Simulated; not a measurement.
# Zr2N2, a composed functional: a self-consistent calculation at fixed positions

Program: an electronic-structure code (development build), plane waves with its own PAW datasets. The cell is strained, with displaced atoms. It was generated, and needn't be a real material.

## Input

Lengths are in Å, energies in eV and positions fractional. Keys for the starting density, mixing and convergence are left out.

```yaml
crystal:
  lattice:
    - [-2.337262, 4.553366, 2.284184]
    - [2.332273, 0.012542, 2.254111]
    - [2.324678, 2.260322, 0.020137]
  atoms:
    - { symbol: Zr, position: [0.024139, 0.012976, 0.959588] }
    - { symbol: Zr, position: [0.503223, 0.490794, 0.016754] }
    - { symbol: "N", position: [0.261394, 0.72075, 0.492077] }
    - { symbol: "N", position: [0.772032, 0.233252, 0.506347] }
kpoints:
  mp_grid: { grid: [4, 7, 7], shift: [0.5, 0.0, 0.5] }
magnetization:
  spin_polarized: false
scf:
  occupations: { method: fermi_dirac }
  lower_state_search: "off"
hamiltonian:
  pseudopotentials: { kind: paw }
  xc: { exchange: r2scan, correlation: pbe }
basis:
  ecutwfc: 500
```

## Result

- Free energy: -9166.6634 eV per cell, -2291.6658 eV per atom (its zero depends on the PAW datasets)
- Energy extrapolated to zero smearing: -9166.6451 eV per cell
- Valence electrons: 34
- k-points at the start of the run: 98
- Spin: not polarised

Electrons near each atom are the smooth valence density's integral over a sphere (radii in Å: Zr 1.40, N 1.02). The spheres may overlap, only waves up to 11 Å⁻¹ are summed, and the values aren't ionic charges.

| Atom | Electrons |
|---|---|
| Zr 1 | 10.42 |
| Zr 2 | 10.34 |
| N 3 | 5.11 |
| N 4 | 5.03 |

Long-wave Fourier components of the smooth valence density, as its integral over the cell times exp(-iG·r), in electrons:

| h k l | d, Å | Re | Im |
|---|---|---|---|
| 1 0 0 | 5.300 | 0.19 | -1.25 |
| 0 1 1 | 2.796 | 0.47 | 1.32 |
| 1 0 1 | 2.722 | -0.49 | 1.24 |
| 0 1 0 | 2.716 | -0.25 | -0.80 |
| 2 0 0 | 2.650 | 3.81 | -0.41 |
| 1 1 1 | 2.646 | 3.93 | -0.52 |
| 1 -1 0 | 2.626 | 4.00 | 0.80 |
| 0 0 1 | 2.615 | 3.61 | 0.71 |
| 1 -1 -1 | 2.330 | 13.4 | -2.58 |
| 2 0 1 | 2.265 | 12.9 | -1.82 |
| 1 1 0 | 2.251 | 12.8 | -0.56 |
| 2 -1 0 | 2.105 | -0.18 | -0.36 |
| 1 0 -1 | 2.091 | -0.21 | -1.65 |
| 2 1 1 | 2.090 | -0.72 | -0.08 |

This state isn't known to be the ground state.
